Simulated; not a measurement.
# Li3Sb, a composed functional: a self-consistent calculation at fixed positions

Program: an electronic-structure code (development build), plane waves with its own PAW datasets. The cell matches entry 1011380 of the Crystallography Open Database, at 1.010 times its volume per atom.

## Input

Lengths are in Å, energies in eV and positions fractional. Keys for the starting density, mixing and convergence are left out.

```yaml
crystal:
  lattice:
    - [0.0, 3.289929, 3.289929]
    - [3.289929, 0.0, 3.289929]
    - [3.289929, 3.289929, 0.0]
  atoms:
    - { symbol: Li, position: [0.25, 0.25, 0.25] }
    - { symbol: Li, position: [0.75, 0.75, 0.75] }
    - { symbol: Sb, position: [0.0, 0.0, 0.0] }
    - { symbol: Li, position: [0.5, 0.5, 0.5] }
kpoints:
  mp_grid: { grid: [3, 3, 3], shift: [0, 0, 0] }
magnetization:
  spin_polarized: false
scf:
  occupations: { method: fermi_dirac }
hamiltonian:
  pseudopotentials: { kind: paw }
  xc:
    exchange: hjs_pbesol
    correlation: pbesol
    exx: { coeff: 0.161, omega: 0.171 }
basis:
  ecutwfc: 420
```

## Result

The hybrid ran on the mesh above. Its free energy and density were then corrected to a 5×5×5 mesh, by adding the change that a PBEsol run showed between the two meshes.

- Free energy: -7037.0510 eV per cell, -1759.2628 eV per atom (its zero depends on the PAW datasets)
- Valence electrons: 24
- k-points at the start of the run: 4
- Spin: not polarised

Electrons near each atom are the smooth valence density's integral over a sphere (radii in Å: Li 1.40, Sb 1.40). The spheres may overlap, only waves up to 11 Å⁻¹ are summed, and the values aren't ionic charges.

| Atom | Electrons |
|---|---|
| Li 1 | 2.72 |
| Li 2 | 2.72 |
| Sb 3 | 13.22 |
| Li 4 | 2.47 |

Long-wave Fourier components of the smooth valence density, as its integral over the cell times exp(-iG·r), in electrons:

| h k l | d, Å | Re | Im |
|---|---|---|---|
| 0 1 0 | 3.799 | 8.61 | 0.00 |
| 1 0 0 | 3.799 | 8.61 | 0.00 |
| 0 0 1 | 3.799 | 8.61 | 0.00 |
| 1 1 1 | 3.799 | 8.61 | 0.00 |
| 0 1 1 | 3.290 | 7.61 | 0.00 |
| 1 0 1 | 3.290 | 7.61 | 0.00 |
| 1 1 0 | 3.290 | 7.61 | 0.00 |
| 1 -1 0 | 2.326 | 11.7 | 0.00 |
| 0 1 -1 | 2.326 | 11.7 | 0.00 |
| 1 0 -1 | 2.326 | 11.7 | 0.00 |
| 1 1 2 | 2.326 | 11.7 | 0.00 |
| 1 2 1 | 2.326 | 11.7 | 0.00 |
| 2 1 1 | 2.326 | 11.7 | 0.00 |
| 0 2 1 | 1.984 | 4.22 | 0.00 |

This state isn't known to be the ground state.
